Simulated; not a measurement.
# ScTl2Se2, HSE06: a self-consistent calculation at fixed positions

Program: an electronic-structure code (development build), plane waves with its own PAW datasets. The cell is a known structure type with other elements put in, then strained and with its atoms displaced. It was generated, and needn't be a real material.

## Input

Lengths are in Å, energies in eV and positions fractional. Keys for the starting density, mixing and convergence are left out.

```yaml
crystal:
  lattice:
    - [-2.922918, 2.937964, -0.019885]
    - [2.964954, -0.005917, 7.208665]
    - [3.023826, 3.038376, -0.026863]
  atoms:
    - { symbol: Sc, position: [0.502174, 0.988833, 0.477316] }
    - { symbol: Tl, position: [0.249055, 0.485085, 0.232252] }
    - { symbol: Tl, position: [0.744901, 0.479295, 0.764472] }
    - { symbol: Se, position: [0.125125, 0.291214, 0.857251] }
    - { symbol: Se, position: [0.863296, 0.694394, 0.102123] }
kpoints:
  mp_grid: { grid: [3, 2, 3], shift: [0, 0, 0] }
magnetization:
  spin_polarized: false
scf:
  occupations: { method: fermi_dirac, width: 0.0122 }
hamiltonian:
  pseudopotentials: { kind: paw }
  xc: hse06
basis:
  ecutwfc: 420
```

## Result

The hybrid ran on the mesh above. Its free energy and density were then corrected to a 5×3×5 mesh, by adding the change that a PBE run showed between the two meshes.

- Free energy: -35966.0630 eV per cell, -7193.2126 eV per atom (its zero depends on the PAW datasets)
- Valence electrons: 69
- k-points at the start of the run: 10
- Spin: not polarised

Electrons near each atom are the smooth valence density's integral over a sphere (radii in Å: Sc 1.40, Tl 1.40, Se 1.40). The spheres may overlap, only waves up to 11 Å⁻¹ are summed, and the values aren't ionic charges.

| Atom | Electrons |
|---|---|
| Sc 1 | 9.09 |
| Tl 2 | 11.75 |
| Tl 3 | 11.78 |
| Se 4 | 15.38 |
| Se 5 | 15.24 |

Long-wave Fourier components of the smooth valence density, as its integral over the cell times exp(-iG·r), in electrons:

| h k l | d, Å | Re | Im |
|---|---|---|---|
| 0 1 0 | 7.212 | -21.9 | -2.27 |
| 0 0 1 | 4.123 | 12.6 | 1.27 |
| 0 1 1 | 4.095 | 2.44 | 0.22 |
| 1 -1 0 | 3.993 | 5.04 | 0.51 |
| 1 0 0 | 3.973 | 9.51 | 0.74 |
| 0 2 0 | 3.606 | 3.34 | 2.85 |
| 0 1 -1 | 3.220 | -28.1 | 1.93 |
| 0 2 1 | 3.180 | -27.2 | -6.43 |
| 1 -2 0 | 3.154 | -28.0 | 2.10 |
| 1 1 0 | 3.124 | -26.0 | -1.94 |
| 1 0 1 | 2.987 | 13.7 | 3.90 |
| 1 -1 -1 | 2.972 | 12.8 | -2.76 |
| 1 -1 1 | 2.775 | 13.2 | -1.27 |
| 1 0 -1 | 2.750 | 17.6 | -0.76 |

This state isn't known to be the ground state.
